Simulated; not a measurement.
# Na2N4P2, a composed functional: a self-consistent calculation at fixed positions

Program: an electronic-structure code (development build), plane waves with its own PAW datasets. The cell is a slab in vacuum. It was generated, and needn't be a real material.

## Input

Lengths are in Å, energies in eV and positions fractional. Keys for the starting density, mixing and convergence are left out.

```yaml
crystal:
  lattice:
    - [5.081067, 0.0, 0.0]
    - [-2.538628, 4.327871, 0.0]
    - [0.0, 0.0, 13.264602]
  atoms:
    - { symbol: Na, position: [0.261018, 0.717533, 0.212881] }
    - { symbol: Na, position: [0.599499, 0.382256, 0.136537] }
    - { symbol: "N", position: [0.065589, 0.186397, 0.172108] }
    - { symbol: "N", position: [0.804315, 0.674006, 0.28427] }
    - { symbol: "N", position: [0.986267, 0.78192, 0.017718] }
    - { symbol: "N", position: [0.548767, 0.937272, 0.053876] }
    - { symbol: P, position: [0.940367, 0.065931, 0.057898] }
    - { symbol: P, position: [0.924752, 0.05814, 0.289642] }
kpoints:
  mp_grid: { grid: [4, 4, 1], shift: [0.0, 0.0, 0.0] }
magnetization:
  spin_polarized: false
scf:
  occupations: { method: fermi_dirac, width: 0.1191 }
  lower_state_search: "off"
hamiltonian:
  pseudopotentials: { kind: paw }
  xc: { exchange: r2scan, correlation: pbe }
basis:
  ecutwfc: 500
```

## Result

- Free energy: -6029.7582 eV per cell, -753.7198 eV per atom (its zero depends on the PAW datasets)
- Energy extrapolated to zero smearing: -6029.6656 eV per cell
- Valence electrons: 48
- k-points at the start of the run: 10
- Spin: not polarised

Electrons near each atom are the smooth valence density's integral over a sphere (radii in Å: Na 1.40, N 1.02, P 1.39). The spheres may overlap, only waves up to 11 Å⁻¹ are summed, and the values aren't ionic charges.

| Atom | Electrons |
|---|---|
| Na 1 | 8.32 |
| Na 2 | 8.39 |
| N 3 | 5.24 |
| N 4 | 4.75 |
| N 5 | 4.68 |
| N 6 | 4.63 |
| P 7 | 6.33 |
| P 8 | 5.40 |

Long-wave Fourier components of the smooth valence density, as its integral over the cell times exp(-iG·r), in electrons:

| h k l | d, Å | Re | Im |
|---|---|---|---|
| 0 0 1 | 13.265 | 21.8 | -32.6 |
| 0 0 2 | 6.632 | -7.73 | -18.3 |
| 0 0 3 | 4.421 | -3.46 | 0.20 |
| 1 0 0 | 4.383 | 4.17 | 3.36 |
| 1 -1 0 | 4.381 | 2.18 | -2.73 |
| 0 1 0 | 4.328 | 2.47 | 5.83 |
| 1 0 1 | 4.162 | 0.08 | -0.58 |
| 1 0 -1 | 4.162 | -1.10 | 3.78 |
| 1 -1 1 | 4.160 | -1.32 | -3.71 |
| 1 -1 -1 | 4.160 | 0.41 | -1.18 |
| 0 1 1 | 4.114 | 6.48 | 2.18 |
| 0 1 -1 | 4.114 | 0.20 | -0.80 |
| 1 0 2 | 3.656 | -2.52 | 8.77 |
| 1 0 -2 | 3.656 | -0.25 | -0.42 |

This state isn't known to be the ground state.
